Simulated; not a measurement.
# CrGa7N8, r2SCAN +U: a self-consistent calculation at fixed positions

Program: an electronic-structure code (development build), plane waves with its own PAW datasets. The cell is a crystal's, with a point defect. It was generated, and needn't be a real material.

## Input

Lengths are in Å, energies in eV and positions fractional. Keys for the starting density, mixing and convergence are left out.

```yaml
crystal:
  lattice:
    - [0.0, 4.4996553, 4.4996553]
    - [4.4996553, 0.0, 4.4996553]
    - [4.4996553, 4.4996553, 0.0]
  atoms:
    - { symbol: Cr, position: [0.0, 0.0, 0.0], spin: 4.0 }
    - { symbol: Ga, position: [0.0, 0.0, 0.5] }
    - { symbol: Ga, position: [0.0, 0.5, 0.0] }
    - { symbol: Ga, position: [0.0, 0.5, 0.5] }
    - { symbol: Ga, position: [0.5, 0.0, 0.0] }
    - { symbol: Ga, position: [0.5, 0.0, 0.5] }
    - { symbol: Ga, position: [0.5, 0.5, 0.0] }
    - { symbol: Ga, position: [0.5, 0.5, 0.5] }
    - { symbol: "N", position: [0.125, 0.125, 0.125] }
    - { symbol: "N", position: [0.125, 0.125, 0.625] }
    - { symbol: "N", position: [0.125, 0.625, 0.125] }
    - { symbol: "N", position: [0.125, 0.625, 0.625] }
    - { symbol: "N", position: [0.625, 0.125, 0.125] }
    - { symbol: "N", position: [0.625, 0.125, 0.625] }
    - { symbol: "N", position: [0.625, 0.625, 0.125] }
    - { symbol: "N", position: [0.625, 0.625, 0.625] }
kpoints:
  mp_grid: { grid: [4, 4, 4], shift: [0.0, 0.0, 0.0] }
magnetization:
  spin_polarized: true
scf:
  occupations: { method: fermi_dirac, width: 0.0105 }
hamiltonian:
  pseudopotentials: { kind: paw }
  xc: r2scan
  hubbard:
    projectors: all-electron-ortho-atomic
    sites: [{ species: Cr, l: d, u_eff: 6.51 }]
basis:
  ecutwfc: 500
total_charge: -1
```

## Result

- Free energy: -32986.8890 eV per cell, -2061.6806 eV per atom (its zero depends on the PAW datasets)
- Energy extrapolated to zero smearing: -32986.8889 eV per cell
- Valence electrons: 146
- k-points at the start of the run: 36 (the crystal's symmetry wasn't imposed)
- Spin: collinear
- Total spin moment of the cell: about 4.0 μB

Electrons near each atom are the smooth valence density's integral over a sphere (radii in Å: Cr 1.40, Ga 1.40, N 1.02). The spheres may overlap, only waves up to 11 Å⁻¹ are summed, and the values aren't ionic charges. The spin moments are the program's own, from other spheres that don't overlap.

| Atom | Electrons | Spin moment, μB |
|---|---|---|
| Cr 1 | 14.23 | 2.90 |
| Ga 2 | 13.04 | 0.01 |
| Ga 3 | 13.04 | 0.01 |
| Ga 4 | 13.04 | 0.01 |
| Ga 5 | 13.04 | 0.01 |
| Ga 6 | 13.04 | 0.01 |
| Ga 7 | 13.04 | 0.01 |
| Ga 8 | 12.99 | 0.00 |
| N 9 | 5.09 | 0.00 |
| N 10 | 5.09 | -0.02 |
| N 11 | 5.09 | 0.00 |
| N 12 | 5.06 | 0.00 |
| N 13 | 5.09 | 0.00 |
| N 14 | 5.06 | 0.00 |
| N 15 | 5.06 | 0.00 |
| N 16 | 5.06 | 0.00 |

Eigenvalues of the Hubbard occupation matrices (spin up; spin down):

- Cr 1 3d: 0.20 0.96 0.96 0.99 0.99; 0.04 0.04 0.11 0.11 0.13

Long-wave Fourier components of the smooth valence density, as its integral over the cell times exp(-iG·r), in electrons:

| h k l | d, Å | Re | Im |
|---|---|---|---|
| 0 0 1 | 5.196 | 0.94 | -0.09 |
| 0 1 0 | 5.196 | 0.87 | -0.12 |
| 1 0 0 | 5.196 | 0.87 | -0.12 |
| 1 1 1 | 5.196 | 0.87 | 0.12 |
| 0 1 1 | 4.500 | 0.69 | 0.03 |
| 1 0 1 | 4.500 | 0.69 | 0.03 |
| 1 1 0 | 4.500 | 0.69 | -0.03 |
| 0 1 -1 | 3.182 | 0.53 | -0.06 |
| 1 0 -1 | 3.182 | 0.53 | -0.06 |
| 1 1 2 | 3.182 | 0.53 | 0.06 |
| 1 -1 0 | 3.182 | 0.41 | 0.00 |
| 1 2 1 | 3.182 | 0.41 | 0.00 |
| 2 1 1 | 3.182 | 0.41 | 0.00 |
| 0 1 2 | 2.713 | 0.28 | 0.07 |

This state isn't known to be the ground state.
